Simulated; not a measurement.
# V2O8Ce2, PBE: a self-consistent calculation at fixed positions

Program: an electronic-structure code (development build), plane waves with its own PAW datasets. The cell matches entry 7223689 of the Crystallography Open Database, at 1.006 times its volume per atom.

## Input

Lengths are in Å, energies in eV and positions fractional. Keys for the starting density, mixing and convergence are left out.

```yaml
crystal:
  lattice:
    - [-3.699261, 3.699261, 3.249317]
    - [3.699261, -3.699261, 3.249317]
    - [3.699261, 3.699261, -3.249317]
  atoms:
    - { symbol: V, position: [0.625, 0.375, 0.25] }
    - { symbol: V, position: [0.375, 0.625, 0.75] }
    - { symbol: O, position: [0.6349, 0.2066, 0.4283] }
    - { symbol: O, position: [0.2066, 0.2783, 0.5717] }
    - { symbol: O, position: [0.2783, 0.2066, 0.0717] }
    - { symbol: O, position: [0.2066, 0.6349, 0.9283] }
    - { symbol: O, position: [0.3651, 0.7934, 0.5717] }
    - { symbol: O, position: [0.7934, 0.3651, 0.0717] }
    - { symbol: O, position: [0.7217, 0.7934, 0.9283] }
    - { symbol: O, position: [0.7934, 0.7217, 0.4283] }
    - { symbol: Ce, position: [0.875, 0.125, 0.75] }
    - { symbol: Ce, position: [0.125, 0.875, 0.25] }
kpoints:
  mp_grid: { grid: [4, 4, 4], shift: [0.0, 0.0, 0.0] }
magnetization:
  spin_polarized: false
scf:
  occupations: { method: fermi_dirac }
  lower_state_search: "off"
hamiltonian:
  pseudopotentials: { kind: paw }
  xc: pbe
basis:
  ecutwfc: 420
```

## Result

- Free energy: -23531.6004 eV per cell, -1960.9667 eV per atom (its zero depends on the PAW datasets)
- Energy extrapolated to zero smearing: -23531.3187 eV per cell
- Valence electrons: 98
- k-points at the start of the run: 13
- Spin: not polarised

Electrons near each atom are the smooth valence density's integral over a sphere (radii in Å: V 1.40, O 0.95, Ce 1.40). The spheres may overlap, only waves up to 11 Å⁻¹ are summed, and the values aren't ionic charges.

| Atom | Electrons |
|---|---|
| V 1 | 14.81 |
| V 2 | 14.81 |
| O 3 | 5.73 |
| O 4 | 5.73 |
| O 5 | 5.73 |
| O 6 | 5.73 |
| O 7 | 5.73 |
| O 8 | 5.73 |
| O 9 | 5.73 |
| O 10 | 5.73 |
| Ce 11 | 9.25 |
| Ce 12 | 9.25 |

Long-wave Fourier components of the smooth valence density, as its integral over the cell times exp(-iG·r), in electrons:

| h k l | d, Å | Re | Im |
|---|---|---|---|
| 0 1 0 | 4.883 | -6.93 | 0.00 |
| 0 1 -1 | 4.883 | 6.93 | 0.00 |
| 1 0 0 | 4.883 | -6.93 | 0.00 |
| 1 0 -1 | 4.883 | -6.93 | 0.00 |
| 1 -1 1 | 3.699 | -38.4 | 0.00 |
| 1 -1 -1 | 3.699 | 38.4 | 0.00 |
| 0 1 1 | 2.949 | -15.5 | 0.00 |
| 0 1 -2 | 2.949 | 15.5 | 0.00 |
| 1 0 1 | 2.949 | 15.5 | 0.00 |
| 1 0 -2 | 2.949 | 15.5 | 0.00 |
| 1 -2 0 | 2.949 | 15.5 | 0.00 |
| 1 -2 1 | 2.949 | 15.5 | 0.00 |
| 2 -1 0 | 2.949 | 15.5 | 0.00 |
| 2 -1 -1 | 2.949 | -15.5 | 0.00 |

This state isn't known to be the ground state.
